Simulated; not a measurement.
# Sb2Te4Sn, PBE: a self-consistent calculation at fixed positions

Program: an electronic-structure code (development build), plane waves with its own PAW datasets. The cell matches entry 1541874 of the Crystallography Open Database, at 0.976 times its volume per atom.

## Input

Lengths are in Å, energies in eV and positions fractional. Keys for the starting density, mixing and convergence are left out.

```yaml
crystal:
  lattice:
    - [4.274466, 0.0, 0.0]
    - [-2.137233, 3.701796, 0.0]
    - [-2.137233, 1.233932, 13.7854]
  atoms:
    - { symbol: Sb, position: [0.432, 0.568, 0.296] }
    - { symbol: Sb, position: [0.568, 0.432, 0.704] }
    - { symbol: Te, position: [0.146, 0.854, 0.438] }
    - { symbol: Te, position: [0.854, 0.146, 0.562] }
    - { symbol: Sn, position: [0.0, 0.0, 0.0] }
    - { symbol: Te, position: [0.284, 0.716, 0.852] }
    - { symbol: Te, position: [0.716, 0.284, 0.148] }
kpoints:
  mp_grid: { grid: [5, 5, 2], shift: [0.0, 0.0, 0.5] }
magnetization:
  spin_polarized: false
scf:
  occupations: { method: fermi_dirac }
  lower_state_search: "off"
hamiltonian:
  pseudopotentials: { kind: paw }
  xc: pbe
basis:
  ecutwfc: 420
```

## Result

- Free energy: -46913.2746 eV per cell, -6701.8964 eV per atom (its zero depends on the PAW datasets)
- Energy extrapolated to zero smearing: -46913.2450 eV per cell
- Valence electrons: 108
- k-points at the start of the run: 15
- Spin: not polarised

Electrons near each atom are the smooth valence density's integral over a sphere (radii in Å: Sb 1.40, Te 1.40, Sn 1.40). The spheres may overlap, only waves up to 11 Å⁻¹ are summed, and the values aren't ionic charges.

| Atom | Electrons |
|---|---|
| Sb 1 | 12.88 |
| Sb 2 | 12.88 |
| Te 3 | 14.06 |
| Te 4 | 14.06 |
| Sn 5 | 12.03 |
| Te 6 | 14.03 |
| Te 7 | 14.03 |

Long-wave Fourier components of the smooth valence density, as its integral over the cell times exp(-iG·r), in electrons:

| h k l | d, Å | Re | Im |
|---|---|---|---|
| 0 0 1 | 13.785 | -4.87 | 0.00 |
| 0 0 2 | 6.893 | 2.18 | 0.00 |
| 0 0 3 | 4.595 | -4.69 | 0.00 |
| 0 1 0 | 3.687 | -0.53 | 0.00 |
| 1 0 0 | 3.687 | -0.53 | 0.00 |
| 1 -1 -1 | 3.687 | -0.53 | 0.00 |
| 0 1 1 | 3.644 | -2.75 | 0.00 |
| 1 0 -1 | 3.644 | -2.75 | 0.00 |
| 1 -1 0 | 3.644 | -2.75 | 0.00 |
| 0 1 -1 | 3.485 | 2.03 | 0.00 |
| 1 0 1 | 3.485 | 2.03 | 0.00 |
| 1 -1 -2 | 3.485 | 2.03 | 0.00 |
| 0 0 4 | 3.446 | -0.55 | 0.00 |
| 0 1 2 | 3.379 | -1.48 | 0.00 |

This state isn't known to be the ground state.
